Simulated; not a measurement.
# SrF6B2Sn, PBE0: a self-consistent calculation at fixed positions

Program: an electronic-structure code (development build), plane waves with its own PAW datasets. The cell is a known structure type with other elements put in, at an estimated volume. It was generated, and needn't be a real material.

## Input

Lengths are in Å, energies in eV and positions fractional. Keys for the starting density, mixing and convergence are left out.

```yaml
crystal:
  lattice:
    - [2.619508, 4.53712, 0.0]
    - [-2.619508, 4.53712, 0.0]
    - [-2.619508, 1.51237, 5.92645]
  atoms:
    - { symbol: Sr, position: [0.0, 0.0, 0.0] }
    - { symbol: F, position: [0.46, 0.213, 0.738] }
    - { symbol: F, position: [0.327, 0.722, 0.738] }
    - { symbol: F, position: [0.951, 0.589, 0.738] }
    - { symbol: F, position: [0.54, 0.787, 0.262] }
    - { symbol: F, position: [0.673, 0.278, 0.262] }
    - { symbol: F, position: [0.049, 0.411, 0.262] }
    - { symbol: B, position: [0.262, 0.476, 0.786] }
    - { symbol: B, position: [0.738, 0.524, 0.214] }
    - { symbol: Sn, position: [0.5, 0.0, 0.5] }
kpoints:
  mp_grid: { grid: [3, 3, 2], shift: [0, 0, 0] }
magnetization:
  spin_polarized: false
scf:
  occupations: { method: fermi_dirac }
hamiltonian:
  pseudopotentials: { kind: paw }
  xc: pbe0
basis:
  ecutwfc: 420
```

## Result

The hybrid ran on the mesh above. Its free energy and density were then corrected to a 4×5×3 mesh, by adding the change that a PBE run showed between the two meshes.

- Free energy: -14732.4834 eV per cell, -1473.2483 eV per atom (its zero depends on the PAW datasets)
- Valence electrons: 72
- k-points at the start of the run: 10
- Spin: not polarised

Electrons near each atom are the smooth valence density's integral over a sphere (radii in Å: Sr 1.40, F 0.96, B 1.15, Sn 1.40). The spheres may overlap, only waves up to 11 Å⁻¹ are summed, and the values aren't ionic charges.

| Atom | Electrons |
|---|---|
| Sr 1 | 7.95 |
| F 2 | 6.87 |
| F 3 | 6.87 |
| F 4 | 6.87 |
| F 5 | 6.87 |
| F 6 | 6.87 |
| F 7 | 6.87 |
| B 8 | 5.01 |
| B 9 | 5.01 |
| Sn 10 | 12.31 |

Long-wave Fourier components of the smooth valence density, as its integral over the cell times exp(-iG·r), in electrons:

| h k l | d, Å | Re | Im |
|---|---|---|---|
| 0 0 1 | 5.926 | -5.48 | 0.00 |
| 1 0 0 | 4.396 | -10.5 | 0.00 |
| 0 1 1 | 4.396 | -10.5 | 0.00 |
| 1 1 0 | 4.396 | -10.5 | 0.00 |
| 1 0 -1 | 4.041 | 2.85 | 0.00 |
| 0 1 0 | 4.041 | 2.86 | 0.00 |
| 1 1 1 | 4.041 | 2.85 | 0.00 |
| 1 0 1 | 3.175 | 25.3 | 0.00 |
| 0 1 2 | 3.175 | 25.4 | 0.00 |
| 1 1 -1 | 3.175 | 25.3 | 0.00 |
| 0 0 2 | 2.963 | -20.6 | 0.00 |
| 0 1 -1 | 2.799 | 1.65 | 0.00 |
| 1 0 -2 | 2.799 | 1.65 | 0.00 |
| 1 1 2 | 2.799 | 1.66 | 0.00 |

This state isn't known to be the ground state.
